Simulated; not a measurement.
# Ba2CuWO6, r2SCAN: a self-consistent calculation at fixed positions

Program: an electronic-structure code (development build), plane waves with its own PAW datasets. The cell is a slab in vacuum. It was generated, and needn't be a real material.

## Input

Lengths are in Å, energies in eV and positions fractional. Keys for the starting density, mixing and convergence are left out.

```yaml
crystal:
  lattice:
    - [5.979532, 0.0, 0.0]
    - [0.29685, -7.794365, 0.0]
    - [0.0, 0.0, 18.89081847]
  atoms:
    - { symbol: Ba, position: [0.851773, 0.644641, 0.54938248] }
    - { symbol: Ba, position: [0.848998, 0.148925, 0.54672606] }
    - { symbol: Cu, position: [0.369266, 0.401757, 0.54838069] }
    - { symbol: W, position: [0.346715, 0.88886, 0.54505423] }
    - { symbol: O, position: [0.112541, 0.898184, 0.45663317] }
    - { symbol: O, position: [0.365784, 0.149617, 0.55004597] }
    - { symbol: O, position: [0.123068, 0.376382, 0.46085738] }
    - { symbol: O, position: [0.323774, 0.644856, 0.53963655] }
    - { symbol: O, position: [0.585402, 0.889422, 0.47455968] }
    - { symbol: O, position: [0.638031, 0.370604, 0.44995404] }
kpoints:
  mp_grid: { grid: [3, 3, 1], shift: [0.5, 0.0, 0.0] }
magnetization:
  spin_polarized: false
scf:
  occupations: { method: fermi_dirac, width: 0.1091 }
  lower_state_search: "off"
hamiltonian:
  pseudopotentials: { kind: paw }
  xc: r2scan
efield:
  axis: 3
  dipole_correction: true
basis:
  ecutwfc: 500
```

## Result

- Free energy: -32359.4339 eV per cell, -3235.9434 eV per atom (its zero depends on the PAW datasets)
- Energy extrapolated to zero smearing: -32359.2738 eV per cell
- Valence electrons: 89
- k-points at the start of the run: 5
- Spin: not polarised

Electrons near each atom are the smooth valence density's integral over a sphere (radii in Å: Ba 1.40, Cu 1.40, W 1.40, O 0.95). The spheres may overlap, only waves up to 11 Å⁻¹ are summed, and the values aren't ionic charges.

| Atom | Electrons |
|---|---|
| Ba 1 | 7.30 |
| Ba 2 | 7.32 |
| Cu 3 | 18.56 |
| W 4 | 12.47 |
| O 5 | 5.37 |
| O 6 | 5.59 |
| O 7 | 5.29 |
| O 8 | 5.67 |
| O 9 | 5.51 |
| O 10 | 5.26 |

Long-wave Fourier components of the smooth valence density, as its integral over the cell times exp(-iG·r), in electrons:

| h k l | d, Å | Re | Im |
|---|---|---|---|
| 0 0 1 | 18.891 | -84.1 | 12.3 |
| 0 0 2 | 9.445 | 70.6 | -21.9 |
| 0 1 0 | 7.794 | -4.61 | -4.02 |
| 0 1 1 | 7.205 | 4.70 | 2.39 |
| 0 1 -1 | 7.205 | 4.00 | 5.03 |
| 0 0 3 | 6.297 | -51.6 | 27.4 |
| 0 1 2 | 6.012 | -4.38 | -0.01 |
| 0 1 -2 | 6.012 | -2.68 | -5.49 |
| 1 0 0 | 5.975 | -16.7 | -20.6 |
| 1 0 1 | 5.697 | 21.5 | 14.6 |
| 1 0 -1 | 5.697 | 10.3 | 24.7 |
| 1 0 2 | 5.050 | -24.3 | -7.48 |
| 1 0 -2 | 5.050 | -3.23 | -26.5 |
| 0 1 3 | 4.898 | 3.59 | -3.03 |

This state isn't known to be the ground state.
